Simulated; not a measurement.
# TlBr2, r2SCANh: a self-consistent calculation at fixed positions

Program: an electronic-structure code (development build), plane waves with its own PAW datasets. The cell is a crystal's, with a point defect. It was generated, and needn't be a real material.

## Input

Lengths are in Å, energies in eV and positions fractional. Keys for the starting density, mixing and convergence are left out.

```yaml
crystal:
  lattice:
    - [4.069688, -0.051138, -4.134078]
    - [-0.038085, 4.09376, 0.013052]
    - [4.042783, -0.025033, 4.107172]
  atoms:
    - { symbol: Tl, position: [0.463971, 0.050188, 0.503599] }
    - { symbol: Br, position: [0.990542, 0.473448, 0.570983] }
    - { symbol: Br, position: [0.463769, 0.535329, 0.020641] }
kpoints:
  mp_grid: { grid: [2, 3, 2], shift: [0, 0, 0] }
magnetization:
  spin_polarized: false
scf:
  occupations: { method: fermi_dirac }
hamiltonian:
  pseudopotentials: { kind: paw }
  xc: r2scanh
basis:
  ecutwfc: 500
```

## Result

The hybrid ran on the mesh above. Its free energy and density were then corrected to a 3×5×3 mesh, by adding the change that an r2SCAN run showed between the two meshes.

- Free energy: -17043.5080 eV per cell, -5681.1693 eV per atom (its zero depends on the PAW datasets)
- Valence electrons: 27
- k-points at the start of the run: 8
- Spin: not polarised

Electrons near each atom are the smooth valence density's integral over a sphere (radii in Å: Tl 1.40, Br 1.40). The spheres may overlap, only waves up to 11 Å⁻¹ are summed, and the values aren't ionic charges.

| Atom | Electrons |
|---|---|
| Tl 1 | 11.04 |
| Br 2 | 5.89 |
| Br 3 | 5.89 |

Long-wave Fourier components of the smooth valence density, as its integral over the cell times exp(-iG·r), in electrons:

| h k l | d, Å | Re | Im |
|---|---|---|---|
| 1 0 0 | 5.800 | -10.1 | -3.28 |
| 0 0 1 | 5.762 | -9.93 | 1.90 |
| 1 0 -1 | 4.120 | 0.69 | -1.46 |
| 0 1 0 | 4.093 | -0.06 | -2.52 |
| 1 0 1 | 4.056 | 0.32 | 3.01 |
| 1 -1 0 | 3.373 | -6.94 | -2.11 |
| 0 1 -1 | 3.351 | -7.96 | 4.45 |
| 0 1 1 | 3.323 | -7.10 | 2.78 |
| 1 1 0 | 3.317 | -7.49 | -0.05 |
| 1 -1 -1 | 2.913 | 10.4 | 5.88 |
| 1 -1 1 | 2.908 | 10.6 | 2.76 |
| 2 0 0 | 2.900 | 11.1 | 4.40 |
| 1 1 -1 | 2.895 | 11.3 | 1.51 |
| 0 0 2 | 2.881 | 10.8 | -3.01 |

This state isn't known to be the ground state.
